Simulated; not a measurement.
# CeS, PBE: a self-consistent calculation at fixed positions

Program: an electronic-structure code (development build), plane waves with its own PAW datasets. The cell is a known structure type with other elements put in, then strained and with its atoms displaced. It was generated, and needn't be a real material.

## Input

Lengths are in Å, energies in eV and positions fractional. Keys for the starting density, mixing and convergence are left out.

```yaml
crystal:
  lattice:
    - [0.113871, 2.94878, 2.86224]
    - [2.920252, 0.045478, 2.930633]
    - [2.845202, 2.942122, 0.120529]
  atoms:
    - { symbol: Ce, position: [0.528645, 0.381813, 0.536222] }
    - { symbol: S, position: [0.046728, 0.016971, 0.95215] }
kpoints:
  mp_grid: { grid: [6, 5, 6], shift: [0.0, 0.0, 0.0] }
magnetization:
  spin_polarized: false
scf:
  occupations: { method: fermi_dirac }
  lower_state_search: "off"
hamiltonian:
  pseudopotentials: { kind: paw }
  xc: pbe
basis:
  ecutwfc: 420
```

## Result

- Free energy: -7480.8672 eV per cell, -3740.4336 eV per atom (its zero depends on the PAW datasets)
- Energy extrapolated to zero smearing: -7480.7808 eV per cell
- Valence electrons: 18
- k-points at the start of the run: 92
- Spin: not polarised

Electrons near each atom are the smooth valence density's integral over a sphere (radii in Å: Ce 1.40, S 1.32). The spheres may overlap, only waves up to 11 Å⁻¹ are summed, and the values aren't ionic charges.

| Atom | Electrons |
|---|---|
| Ce 1 | 9.52 |
| S 2 | 5.59 |

Long-wave Fourier components of the smooth valence density, as its integral over the cell times exp(-iG·r), in electrons:

| h k l | d, Å | Re | Im |
|---|---|---|---|
| 1 1 1 | 3.412 | -2.05 | -2.20 |
| 0 1 0 | 3.342 | -0.87 | -4.07 |
| 1 0 0 | 3.232 | -2.21 | 0.05 |
| 0 0 1 | 3.222 | -2.17 | 2.09 |
| 1 0 1 | 2.922 | 6.59 | -1.73 |
| 1 1 0 | 2.831 | 5.63 | 1.24 |
| 0 1 1 | 2.821 | 5.89 | 2.47 |
| 1 2 1 | 2.068 | 1.75 | 1.31 |
| 2 1 1 | 2.051 | 2.48 | -0.12 |
| 1 1 2 | 2.042 | 2.58 | 0.35 |
| 1 -1 0 | 2.017 | 1.84 | -1.43 |
| 0 1 -1 | 2.016 | 1.67 | 0.94 |
| 1 0 -1 | 1.935 | 1.82 | -0.33 |
| 2 1 2 | 1.778 | -0.41 | -0.04 |

This state isn't known to be the ground state.
